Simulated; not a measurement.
# Ba2Cd2Sb2F2, a composed functional: a self-consistent calculation at fixed positions

Program: an electronic-structure code (development build), plane waves with its own PAW datasets. The cell is a known structure type with other elements put in, at an estimated volume, with no exact symmetry. It was generated, and needn't be a real material.

## Input

Lengths are in Å, energies in eV and positions fractional. Keys for the starting density, mixing and convergence are left out.

```yaml
crystal:
  lattice:
    - [4.69907898, -0.04801982, -0.13181422]
    - [-0.04801982, 4.51252824, -0.07300526]
    - [-0.2803704, -0.15528184, 9.97290681]
  atoms:
    - { symbol: Ba, position: [0.257482, 0.303849, 0.326144] }
    - { symbol: Ba, position: [0.744044, 0.763401, 0.638001] }
    - { symbol: Cd, position: [0.297367, 0.777092, 0.961796] }
    - { symbol: Cd, position: [0.776295, 0.207291, 0.996595] }
    - { symbol: Sb, position: [0.308172, 0.242078, 0.820058] }
    - { symbol: Sb, position: [0.758562, 0.762868, 0.201275] }
    - { symbol: F, position: [0.250071, 0.731061, 0.491789] }
    - { symbol: F, position: [0.690302, 0.237146, 0.4869] }
kpoints:
  mp_grid: { grid: [4, 4, 2], shift: [0.5, 0.0, 0.0] }
magnetization:
  spin_polarized: false
scf:
  occupations: { method: methfessel_paxton, width: 0.1264 }
  lower_state_search: "off"
hamiltonian:
  pseudopotentials: { kind: paw }
  xc:
    exchange: { pbe: { weight: 1.0, kappa: 1.017, mu: 0.1926 } }
    correlation: pbesol
basis:
  ecutwfc: 420
```

## Result

- Free energy: -42933.5887 eV per cell, -5366.6986 eV per atom (its zero depends on the PAW datasets)
- Energy extrapolated to zero smearing: -42933.5887 eV per cell
- Valence electrons: 104
- k-points at the start of the run: 16
- Spin: not polarised

Electrons near each atom are the smooth valence density's integral over a sphere (radii in Å: Ba 1.40, Cd 1.40, Sb 1.40, F 0.96). The spheres may overlap, only waves up to 11 Å⁻¹ are summed, and the values aren't ionic charges.

| Atom | Electrons |
|---|---|
| Ba 1 | 7.38 |
| Ba 2 | 7.33 |
| Cd 3 | 18.82 |
| Cd 4 | 18.74 |
| Sb 5 | 13.31 |
| Sb 6 | 13.16 |
| F 7 | 6.69 |
| F 8 | 6.69 |

Long-wave Fourier components of the smooth valence density, as its integral over the cell times exp(-iG·r), in electrons:

| h k l | d, Å | Re | Im |
|---|---|---|---|
| 0 0 1 | 9.957 | 24.5 | 2.15 |
| 0 0 2 | 4.979 | 22.5 | 11.6 |
| 1 0 0 | 4.693 | -8.64 | 0.79 |
| 0 1 0 | 4.510 | 6.99 | 0.58 |
| 1 0 -1 | 4.341 | -15.6 | 4.40 |
| 0 1 -1 | 4.160 | -0.38 | -4.93 |
| 1 0 1 | 4.155 | 13.7 | -5.67 |
| 0 1 1 | 4.059 | 16.5 | -0.26 |
| 1 0 -2 | 3.516 | -28.2 | 6.55 |
| 0 1 -2 | 3.398 | -9.39 | -1.15 |
| 1 0 2 | 3.322 | 23.7 | -4.04 |
| 0 0 3 | 3.319 | 4.09 | 14.2 |
| 0 1 2 | 3.289 | 19.8 | -1.61 |
| 1 -1 0 | 3.288 | -12.2 | 4.80 |

This state isn't known to be the ground state.
